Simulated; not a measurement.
# Ga4Ti2La, r2SCAN with spin-orbit coupling: a self-consistent calculation at fixed positions

Program: an electronic-structure code (development build), plane waves with its own PAW datasets. The cell is a known structure type with other elements put in, then strained and with its atoms displaced. It was generated, and needn't be a real material.

## Input

Lengths are in Å, energies in eV and positions fractional. Keys for the starting density, mixing and convergence are left out.

```yaml
crystal:
  lattice:
    - [-0.050038, -0.021255, 5.608454]
    - [3.326616, -3.420062, 2.786583]
    - [3.436459, 3.479866, -2.847928]
  atoms:
    - { symbol: Ga, position: [0.274193, 0.961844, 0.581645] }
    - { symbol: Ga, position: [0.275741, 0.378564, 0.001848] }
    - { symbol: Ga, position: [0.677397, 0.956607, 0.33733] }
    - { symbol: Ga, position: [0.734121, 0.560139, 0.95712] }
    - { symbol: Ti, position: [0.754025, 0.493285, 0.536338] }
    - { symbol: Ti, position: [0.212372, 0.536982, 0.45456] }
    - { symbol: La, position: [0.011618, 0.990463, 0.030456] }
kpoints:
  mp_grid: { grid: [4, 4, 4], shift: [0.5, 0.5, 0.0] }
magnetization:
  noncollinear: true
  spin_orbit: true
scf:
  occupations: { method: fermi_dirac, width: 0.0143 }
hamiltonian:
  pseudopotentials: { kind: paw_fr }
  xc: r2scan
basis:
  ecutwfc: 500
```

## Result

- Free energy: -26410.6393 eV per cell, -3772.9485 eV per atom (its zero depends on the PAW datasets)
- Energy extrapolated to zero smearing: -26410.6366 eV per cell
- Valence electrons: 87
- k-points at the start of the run: 32
- Spin: spinor wavefunctions, with every site's spin moment under 0.01 μB

Electrons near each atom are the smooth valence density's integral over a sphere (radii in Å: Ga 1.40, Ti 1.40, La 1.40). The spheres may overlap, only waves up to 11 Å⁻¹ are summed, and the values aren't ionic charges.

| Atom | Electrons |
|---|---|
| Ga 1 | 12.30 |
| Ga 2 | 12.24 |
| Ga 3 | 12.21 |
| Ga 4 | 12.43 |
| Ti 5 | 10.93 |
| Ti 6 | 10.99 |
| La 7 | 8.36 |

Long-wave Fourier components of the smooth valence density, as its integral over the cell times exp(-iG·r), in electrons:

| h k l | d, Å | Re | Im |
|---|---|---|---|
| 0 0 1 | 4.864 | -5.37 | -3.15 |
| 0 1 0 | 4.780 | -8.83 | 4.34 |
| 1 1 -1 | 4.362 | -19.4 | -0.54 |
| 1 0 -1 | 4.355 | -0.44 | 1.92 |
| 1 0 0 | 4.331 | -0.17 | -1.13 |
| 1 1 0 | 4.279 | -8.56 | -4.25 |
| 0 1 -1 | 3.439 | -9.60 | -1.61 |
| 0 1 1 | 3.381 | -8.19 | -14.1 |
| 2 1 -1 | 2.804 | 22.6 | 4.46 |
| 1 1 -2 | 2.721 | 14.4 | 0.34 |
| 1 0 -2 | 2.705 | 15.6 | -5.72 |
| 1 0 1 | 2.688 | 7.29 | 4.02 |
| 1 -1 0 | 2.677 | 5.69 | -3.09 |
| 1 2 -1 | 2.673 | 16.7 | 0.73 |

A later search on this cell and these settings reached a state 17 meV per atom lower, so the state above isn't the ground state.
